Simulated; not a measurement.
# NdB2Ru3, HSE06: a self-consistent calculation at fixed positions

Program: an electronic-structure code (development build), plane waves with its own PAW datasets. The cell matches entry 4331428 of the Crystallography Open Database, at 1.019 times its volume per atom.

## Input

Lengths are in Å, energies in eV and positions fractional. Keys for the starting density, mixing and convergence are left out.

```yaml
crystal:
  lattice:
    - [5.572653, 0.0, 0.0]
    - [-2.786326, 4.82606, 0.0]
    - [0.0, 0.0, 3.028834]
  atoms:
    - { symbol: Nd, position: [0.0, 0.0, 0.0] }
    - { symbol: B, position: [0.3333, 0.6667, 0.0] }
    - { symbol: B, position: [0.6666, 0.3333, 0.0] }
    - { symbol: Ru, position: [0.5, 0.0, 0.5] }
    - { symbol: Ru, position: [0.5, 0.5, 0.5] }
    - { symbol: Ru, position: [0.0, 0.5, 0.5] }
kpoints:
  mp_grid: { grid: [2, 2, 4], shift: [0, 0, 0] }
magnetization:
  spin_polarized: false
scf:
  occupations: { method: fermi_dirac, width: 0.0164 }
hamiltonian:
  pseudopotentials: { kind: paw }
  xc: hse06
basis:
  ecutwfc: 420
```

## Result

The hybrid ran on the mesh above. Its free energy and density were then corrected to a 4×4×6 mesh, by adding the change that a PBE run showed between the two meshes.

- Free energy: -25286.7680 eV per cell, -4214.4613 eV per atom (its zero depends on the PAW datasets)
- Valence electrons: 68
- Spin: not polarised

Electrons near each atom are the smooth valence density's integral over a sphere (radii in Å: Nd 1.40, B 1.15, Ru 1.40). The spheres may overlap, only waves up to 11 Å⁻¹ are summed, and the values aren't ionic charges.

| Atom | Electrons |
|---|---|
| Nd 1 | 11.56 |
| B 2 | 3.07 |
| B 3 | 3.07 |
| Ru 4 | 15.49 |
| Ru 5 | 15.48 |
| Ru 6 | 15.48 |

Long-wave Fourier components of the smooth valence density, as its integral over the cell times exp(-iG·r), in electrons:

| h k l | d, Å | Re | Im |
|---|---|---|---|
| 0 1 0 | 4.826 | -5.17 | 0.00 |
| 1 0 0 | 4.826 | -5.20 | 0.00 |
| 1 -1 0 | 4.826 | -5.20 | 0.00 |
| 0 0 1 | 3.029 | -19.9 | 0.00 |
| 1 1 0 | 2.786 | -0.97 | 0.00 |
| 1 -2 0 | 2.786 | -0.97 | 0.00 |
| 2 -1 0 | 2.786 | -0.97 | 0.00 |
| 0 1 1 | 2.565 | 12.3 | 0.00 |
| 0 1 -1 | 2.565 | 12.3 | 0.00 |
| 1 0 1 | 2.565 | 12.3 | 0.00 |
| 1 0 -1 | 2.565 | 12.3 | 0.00 |
| 1 -1 1 | 2.565 | 12.3 | 0.00 |
| 1 -1 -1 | 2.565 | 12.3 | 0.00 |
| 0 2 0 | 2.413 | 26.4 | 0.00 |

A later search on this cell and these settings reached a lower state, so the state above isn't the ground state.
